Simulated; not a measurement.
# BeBa2, PBE with spin-orbit coupling: a self-consistent calculation at fixed positions

Program: an electronic-structure code (development build), plane waves with its own PAW datasets. The cell is a known structure type with other elements put in, then strained and with its atoms displaced. It was generated, and needn't be a real material.

## Input

Lengths are in Å, energies in eV and positions fractional. Keys for the starting density, mixing and convergence are left out.

```yaml
crystal:
  lattice:
    - [0.00622, 3.943867, 0.169786]
    - [4.000402, 0.00622, 0.09001]
    - [1.84318, 1.67299, -6.861835]
  atoms:
    - { symbol: Be, position: [0.887826, 0.992805, 0.002292] }
    - { symbol: Ba, position: [0.380916, 0.29743, 0.290868] }
    - { symbol: Ba, position: [0.657852, 0.633105, 0.737176] }
kpoints:
  mp_grid: { grid: [5, 5, 3], shift: [0.0, 0.0, 0.0] }
magnetization:
  noncollinear: true
  spin_orbit: true
scf:
  occupations: { method: fermi_dirac }
hamiltonian:
  pseudopotentials: { kind: paw_fr }
  xc: pbe
basis:
  ecutwfc: 420
```

## Result

- Free energy: -11999.7606 eV per cell, -3999.9202 eV per atom (its zero depends on the PAW datasets)
- Energy extrapolated to zero smearing: -11999.6951 eV per cell
- Valence electrons: 22
- k-points at the start of the run: 38
- Spin: spinor wavefunctions, with every site's spin moment under 0.01 μB

Electrons near each atom are the smooth valence density's integral over a sphere (radii in Å: Be 1.31, Ba 1.40). The spheres may overlap, only waves up to 11 Å⁻¹ are summed, and the values aren't ionic charges.

| Atom | Electrons |
|---|---|
| Be 1 | 1.41 |
| Ba 2 | 7.39 |
| Ba 3 | 7.41 |

Long-wave Fourier components of the smooth valence density, as its integral over the cell times exp(-iG·r), in electrons:

| h k l | d, Å | Re | Im |
|---|---|---|---|
| 0 0 1 | 6.967 | -0.92 | 0.22 |
| 0 1 0 | 3.889 | -3.84 | -1.04 |
| 1 0 0 | 3.873 | -5.61 | 1.43 |
| 0 1 1 | 3.797 | -6.44 | -0.93 |
| 1 0 1 | 3.703 | -5.25 | 1.83 |
| 0 0 2 | 3.483 | -7.32 | 1.41 |
| 1 0 -1 | 3.137 | 6.68 | 0.20 |
| 0 1 -1 | 3.100 | 6.96 | 2.03 |
| 0 1 2 | 2.964 | 5.44 | 0.23 |
| 1 0 2 | 2.882 | 5.49 | -1.29 |
| 1 1 1 | 2.804 | 6.17 | 0.33 |
| 1 -1 0 | 2.803 | 5.84 | -1.71 |
| 1 1 0 | 2.689 | -1.80 | 0.00 |
| 1 -1 -1 | 2.628 | 0.17 | 0.15 |

This state isn't known to be the ground state.
